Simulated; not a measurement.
# As6V8, a composed functional: a self-consistent calculation at fixed positions

Program: an electronic-structure code (development build), plane waves with its own PAW datasets. The cell is a crystal's, with a point defect. It was generated, and needn't be a real material.

## Input

Lengths are in Å, energies in eV and positions fractional. Keys for the starting density, mixing and convergence are left out.

```yaml
crystal:
  lattice:
    - [-0.0211, 3.267555, 0.036634]
    - [6.674448, -1.676457, -0.037928]
    - [1.662458, -0.108464, -8.709811]
  atoms:
    - { symbol: As, position: [0.058555, 0.135596, 0.71303] }
    - { symbol: V, position: [0.916126, 0.866679, 0.263454] }
    - { symbol: V, position: [0.004488, 0.989192, 0.00161] }
    - { symbol: As, position: [0.850467, 0.647649, 0.653637] }
    - { symbol: As, position: [0.212772, 0.375513, 0.331148] }
    - { symbol: V, position: [0.989976, 0.998483, 0.502612] }
    - { symbol: V, position: [0.415988, 0.879427, 0.729422] }
    - { symbol: V, position: [0.555565, 0.122181, 0.282206] }
    - { symbol: V, position: [0.208922, 0.442322, 0.820312] }
    - { symbol: V, position: [0.782264, 0.546554, 0.186097] }
    - { symbol: As, position: [0.37005, 0.728274, 0.986562] }
    - { symbol: As, position: [0.635399, 0.288609, 0.004491] }
    - { symbol: V, position: [0.646229, 0.309679, 0.552886] }
    - { symbol: As, position: [0.340329, 0.680911, 0.431617] }
kpoints:
  mp_grid: { grid: [6, 3, 2], shift: [0.0, 0.5, 0.0] }
magnetization:
  spin_polarized: false
scf:
  occupations: { method: fermi_dirac }
  lower_state_search: "off"
hamiltonian:
  pseudopotentials: { kind: paw }
  xc: { exchange: r2scan, correlation: pbesol }
basis:
  ecutwfc: 500
```

## Result

- Free energy: -52585.5752 eV per cell, -3756.1125 eV per atom (its zero depends on the PAW datasets)
- Energy extrapolated to zero smearing: -52585.3896 eV per cell
- Valence electrons: 194
- k-points at the start of the run: 20
- Spin: not polarised

Electrons near each atom are the smooth valence density's integral over a sphere (radii in Å: As 1.40, V 1.40). The spheres may overlap, only waves up to 11 Å⁻¹ are summed, and the values aren't ionic charges.

| Atom | Electrons |
|---|---|
| As 1 | 15.14 |
| V 2 | 13.02 |
| V 3 | 12.54 |
| As 4 | 14.86 |
| As 5 | 15.06 |
| V 6 | 12.90 |
| V 7 | 12.92 |
| V 8 | 12.75 |
| V 9 | 12.62 |
| V 10 | 12.83 |
| As 11 | 14.67 |
| As 12 | 14.56 |
| V 13 | 12.64 |
| As 14 | 14.64 |

Long-wave Fourier components of the smooth valence density, as its integral over the cell times exp(-iG·r), in electrons:

| h k l | d, Å | Re | Im |
|---|---|---|---|
| 0 0 1 | 8.703 | -9.42 | -0.22 |
| 0 1 0 | 6.542 | 2.12 | 1.49 |
| 0 1 1 | 5.784 | -1.71 | 4.32 |
| 0 1 -1 | 4.809 | -0.53 | -3.77 |
| 0 0 2 | 4.352 | -4.21 | 0.89 |
| 0 1 2 | 3.990 | 5.22 | -2.24 |
| 0 1 -2 | 3.342 | -1.64 | 6.09 |
| 0 2 1 | 3.274 | 4.78 | 4.97 |
| 0 2 0 | 3.271 | -5.78 | 1.11 |
| 1 -1 0 | 3.176 | 6.02 | -0.04 |
| 1 0 0 | 3.163 | 6.61 | -3.73 |
| 1 -1 -1 | 3.051 | 0.44 | 0.06 |
| 1 0 1 | 2.996 | 2.52 | 7.19 |
| 1 0 -1 | 2.950 | -16.3 | -4.59 |

This state isn't known to be the ground state.
